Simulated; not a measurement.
# La2S2F2, a composed functional: a self-consistent calculation at fixed positions

Program: an electronic-structure code (development build), plane waves with its own PAW datasets. The cell matches entry 1521890 of the Crystallography Open Database, at 1.036 times its volume per atom.

## Input

Lengths are in Å, energies in eV and positions fractional. Keys for the starting density, mixing and convergence are left out.

```yaml
crystal:
  lattice:
    - [4.091319, 0.0, 0.0]
    - [0.0, 4.091319, 0.0]
    - [0.0, 0.0, 7.086405]
  atoms:
    - { symbol: La, position: [0.25, 0.25, 0.23005] }
    - { symbol: La, position: [0.75, 0.75, 0.76995] }
    - { symbol: S, position: [0.25, 0.25, 0.6504] }
    - { symbol: S, position: [0.75, 0.75, 0.3496] }
    - { symbol: F, position: [0.75, 0.25, 0.0] }
    - { symbol: F, position: [0.25, 0.75, 0.0] }
kpoints:
  mp_grid: { grid: [5, 5, 3], shift: [0.0, 0.0, 0.5] }
magnetization:
  spin_polarized: false
scf:
  occupations: { method: fermi_dirac, width: 0.0226 }
  lower_state_search: "off"
hamiltonian:
  pseudopotentials: { kind: paw }
  xc: { exchange: { b88: 0.42, slater: 0.58 }, correlation: lyp }
basis:
  ecutwfc: 420
```

## Result

- Free energy: -15590.2832 eV per cell, -2598.3805 eV per atom (its zero depends on the PAW datasets)
- Energy extrapolated to zero smearing: -15590.2832 eV per cell
- Valence electrons: 48
- k-points at the start of the run: 12
- Spin: not polarised

Electrons near each atom are the smooth valence density's integral over a sphere (radii in Å: La 1.40, S 1.32, F 0.96). The spheres may overlap, only waves up to 11 Å⁻¹ are summed, and the values aren't ionic charges.

| Atom | Electrons |
|---|---|
| La 1 | 8.08 |
| La 2 | 8.08 |
| S 3 | 5.35 |
| S 4 | 5.35 |
| F 5 | 6.68 |
| F 6 | 6.68 |

Long-wave Fourier components of the smooth valence density, as its integral over the cell times exp(-iG·r), in electrons:

| h k l | d, Å | Re | Im |
|---|---|---|---|
| 0 0 1 | 7.086 | 9.41 | 0.00 |
| 0 0 2 | 3.543 | -0.27 | 0.00 |
| 0 1 1 | 3.543 | -4.51 | 0.00 |
| 0 1 -1 | 3.543 | 4.51 | 0.00 |
| 1 0 1 | 3.543 | -4.51 | 0.00 |
| 1 0 -1 | 3.543 | 4.51 | 0.00 |
| 1 1 0 | 2.893 | -1.80 | 0.00 |
| 1 -1 0 | 2.893 | 1.80 | 0.00 |
| 0 1 2 | 2.678 | -5.63 | 0.00 |
| 0 1 -2 | 2.678 | 5.63 | 0.00 |
| 1 0 2 | 2.678 | -5.63 | 0.00 |
| 1 0 -2 | 2.678 | 5.63 | 0.00 |
| 1 1 1 | 2.678 | 11.9 | 0.00 |
| 1 1 -1 | 2.678 | 11.9 | 0.00 |

This state isn't known to be the ground state.
